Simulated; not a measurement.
# FeCN2, a composed functional: a self-consistent calculation at fixed positions

Program: an electronic-structure code (development build), plane waves with its own PAW datasets. The cell is a known structure type with other elements put in, at an estimated volume. It was generated, and needn't be a real material.

## Input

Lengths are in Å, energies in eV and positions fractional. Keys for the starting density, mixing and convergence are left out.

```yaml
crystal:
  lattice:
    - [3.313481, 0.0, 0.0]
    - [-1.656741, 2.869566, 0.0]
    - [-1.656741, 0.956522, 4.718447]
  atoms:
    - { symbol: Fe, position: [0.0, 0.0, 0.0001], spin: 4.0 }
    - { symbol: C, position: [0.5, 0.5, 0.5], spin: 0.0 }
    - { symbol: "N", position: [0.5855, 0.4145, 0.7565], spin: 0.0 }
    - { symbol: "N", position: [0.4145, 0.5855, 0.2435], spin: 0.0 }
kpoints:
  mp_grid: { grid: [6, 6, 4], shift: [0, 0, 0] }
magnetization:
  spin_polarized: true
scf:
  occupations: { method: fermi_dirac }
hamiltonian:
  pseudopotentials: { kind: paw }
  xc: { preset: r2scan0, exx: 0.099 }
basis:
  ecutwfc: 500
```

## Result

- Free energy: -5506.1110 eV per cell, -1376.5277 eV per atom (its zero depends on the PAW datasets)
- Energy extrapolated to zero smearing: -5506.1110 eV per cell
- Valence electrons: 30
- k-points at the start of the run: 47
- Spin: collinear
- Total spin moment of the cell: about 4.0 μB

Electrons near each atom are the smooth valence density's integral over a sphere (radii in Å: Fe 1.40, C 1.06, N 1.02). The spheres may overlap, only waves up to 11 Å⁻¹ are summed, and the values aren't ionic charges. The spin moments are the program's own, from other spheres that don't overlap.

| Atom | Electrons | Spin moment, μB |
|---|---|---|
| Fe 1 | 15.15 | 3.52 |
| C 2 | 5.34 | 0.03 |
| N 3 | 5.44 | 0.05 |
| N 4 | 5.45 | 0.05 |

Long-wave Fourier components of the smooth valence density, as the integral over the cell of the density times exp(-iG·r), in electrons:

| h k l | d, Å | Re | Im |
|---|---|---|---|
| 0 0 1 | 4.718 | 10.9 | -0.01 |
| 0 1 0 | 2.812 | 3.35 | 0.00 |
| 1 0 0 | 2.812 | 3.35 | 0.00 |
| 1 -1 -1 | 2.812 | 3.29 | 0.01 |
| 0 1 1 | 2.659 | 15.4 | -0.01 |
| 1 0 -1 | 2.659 | 15.4 | 0.01 |
| 1 -1 0 | 2.659 | 15.3 | 0.00 |
| 0 0 2 | 2.359 | 5.65 | -0.01 |
| 0 1 -1 | 2.229 | 7.98 | 0.01 |
| 1 0 1 | 2.229 | 7.98 | -0.01 |
| 1 -1 -2 | 2.229 | 7.91 | 0.01 |
| 0 1 2 | 2.015 | 11.2 | -0.01 |
| 1 0 -2 | 2.015 | 11.2 | 0.01 |
| 1 -1 1 | 2.015 | 11.1 | -0.01 |

This state isn't known to be the ground state. A hybrid can settle in a wrong state on a partly filled d or f shell, so these values are doubtful.
